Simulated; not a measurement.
# CoF3, PBEsol +U: a self-consistent calculation at fixed positions

Program: an electronic-structure code (development build), plane waves with its own PAW datasets. The cell is a known structure type with other elements put in, at an estimated volume. It was generated, and needn't be a real material.

## Input

Lengths are in Å, energies in eV and positions fractional. Keys for the starting density, mixing and convergence are left out.

```yaml
crystal:
  lattice:
    - [3.722777, 0.0, 0.0]
    - [0.0, 3.722777, 0.0]
    - [0.0, 0.0, 3.722777]
  atoms:
    - { symbol: Co, position: [0.0, 0.0, 0.0], spin: 4.0 }
    - { symbol: F, position: [0.5, 0.0, 0.0] }
    - { symbol: F, position: [0.0, 0.5, 0.0] }
    - { symbol: F, position: [0.0, 0.0, 0.5] }
kpoints:
  mp_grid: { grid: [5, 5, 5], shift: [0.0, 0.0, 0.0] }
magnetization:
  spin_polarized: true
scf:
  occupations: { method: fermi_dirac, width: 0.0208 }
hamiltonian:
  pseudopotentials: { kind: paw }
  xc: pbesol
  hubbard:
    projectors: all-electron-ortho-atomic
    sites: [{ species: Co, l: d, u_eff: 3.56 }]
basis:
  ecutwfc: 420
```

## Result

- Free energy: -7490.9248 eV per cell, -1872.7312 eV per atom (its zero depends on the PAW datasets)
- Energy extrapolated to zero smearing: -7490.9247 eV per cell
- Valence electrons: 38
- k-points at the start of the run: 63 (the crystal's symmetry wasn't imposed)
- Spin: collinear
- Total spin moment of the cell: about 4.0 μB

Electrons near each atom are the smooth valence density's integral over a sphere (radii in Å: Co 1.39, F 0.96). The spheres may overlap, only waves up to 11 Å⁻¹ are summed, and the values aren't ionic charges. The spin moments are the program's own, from other spheres that don't overlap.

| Atom | Electrons | Spin moment, μB |
|---|---|---|
| Co 1 | 17.65 | 3.11 |
| F 2 | 6.76 | 0.20 |
| F 3 | 6.76 | 0.20 |
| F 4 | 6.76 | 0.20 |

Eigenvalues of the Hubbard occupation matrices (spin up; spin down):

- Co 1 3d: 0.99 0.99 1.00 1.00 1.00; 0.15 0.15 0.23 0.23 0.99

Long-wave Fourier components of the smooth valence density, as the integral over the cell of the density times exp(-iG·r), in electrons:

| h k l | d, Å | Re | Im |
|---|---|---|---|
| 0 0 1 | 3.723 | 19.3 | 0.00 |
| 0 1 0 | 3.723 | 19.3 | 0.00 |
| 1 0 0 | 3.723 | 19.3 | 0.00 |
| 0 1 1 | 2.632 | 6.38 | 0.00 |
| 0 1 -1 | 2.632 | 6.26 | 0.00 |
| 1 0 1 | 2.632 | 6.38 | 0.00 |
| 1 0 -1 | 2.632 | 6.26 | 0.00 |
| 1 1 0 | 2.632 | 6.26 | 0.00 |
| 1 -1 0 | 2.632 | 6.38 | 0.00 |
| 1 1 1 | 2.149 | -2.80 | 0.00 |
| 1 1 -1 | 2.149 | -2.92 | 0.00 |
| 1 -1 1 | 2.149 | -2.80 | 0.00 |
| 1 -1 -1 | 2.149 | -2.80 | 0.00 |
| 0 0 2 | 1.861 | 19.9 | 0.00 |

This state isn't known to be the ground state.
